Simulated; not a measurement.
# SrBi2O6, PBE: a self-consistent calculation at fixed positions

Program: an electronic-structure code (development build), plane waves with its own PAW datasets. The cell is strained, with displaced atoms. It was generated, and needn't be a real material.

## Input

Lengths are in Å, energies in eV and positions fractional. Keys for the starting density, mixing and convergence are left out.

```yaml
crystal:
  lattice:
    - [2.778443, 4.718681, 0.034757]
    - [-2.768109, 4.712716, -0.001342]
    - [0.034793, 0.018594, 5.29962]
  atoms:
    - { symbol: Sr, position: [0.996719, 0.066436, 0.026846] }
    - { symbol: Bi, position: [0.267832, 0.359765, 0.497683] }
    - { symbol: Bi, position: [0.640502, 0.678543, 0.444813] }
    - { symbol: O, position: [0.595252, 0.375868, 0.303664] }
    - { symbol: O, position: [0.043477, 0.583211, 0.255527] }
    - { symbol: O, position: [0.425357, 0.980956, 0.304351] }
    - { symbol: O, position: [0.022371, 0.330888, 0.677763] }
    - { symbol: O, position: [0.344146, 0.668591, 0.711839] }
    - { symbol: O, position: [0.603005, 0.969801, 0.728188] }
kpoints:
  mp_grid: { grid: [4, 4, 4], shift: [0.5, 0.0, 0.0] }
magnetization:
  spin_polarized: false
scf:
  occupations: { method: fermi_dirac }
  lower_state_search: "off"
hamiltonian:
  pseudopotentials: { kind: paw }
  xc: pbe
basis:
  ecutwfc: 420
```

## Result

- Free energy: -31731.6737 eV per cell, -3525.7415 eV per atom (its zero depends on the PAW datasets)
- Energy extrapolated to zero smearing: -31731.6722 eV per cell
- Valence electrons: 76
- k-points at the start of the run: 32
- Spin: not polarised

Electrons near each atom are the smooth valence density's integral over a sphere (radii in Å: Sr 1.40, Bi 1.40, O 0.95). The spheres may overlap, only waves up to 11 Å⁻¹ are summed, and the values aren't ionic charges.

| Atom | Electrons |
|---|---|
| Sr 1 | 8.00 |
| Bi 2 | 14.22 |
| Bi 3 | 14.00 |
| O 4 | 5.78 |
| O 5 | 5.83 |
| O 6 | 6.08 |
| O 7 | 5.94 |
| O 8 | 5.60 |
| O 9 | 5.56 |

Long-wave Fourier components of the smooth valence density, as its integral over the cell times exp(-iG·r), in electrons:

| h k l | d, Å | Re | Im |
|---|---|---|---|
| 0 0 1 | 5.299 | -23.7 | -5.22 |
| 1 0 0 | 4.785 | -7.52 | -5.16 |
| 0 1 0 | 4.776 | -8.57 | -0.77 |
| 1 1 0 | 4.716 | -11.5 | -5.18 |
| 1 0 1 | 3.578 | 16.7 | 5.34 |
| 0 1 -1 | 3.562 | 14.3 | -5.11 |
| 1 1 1 | 3.535 | 15.9 | 2.13 |
| 0 1 1 | 3.534 | 15.7 | 2.58 |
| 1 0 -1 | 3.526 | 10.3 | 1.09 |
| 1 1 -1 | 3.510 | 14.8 | 0.17 |
| 1 -1 0 | 2.773 | 2.99 | 11.6 |
| 2 1 0 | 2.737 | 8.62 | 3.60 |
| 1 2 0 | 2.732 | 4.71 | -3.93 |
| 0 0 2 | 2.650 | -4.84 | 2.38 |

This state isn't known to be the ground state.
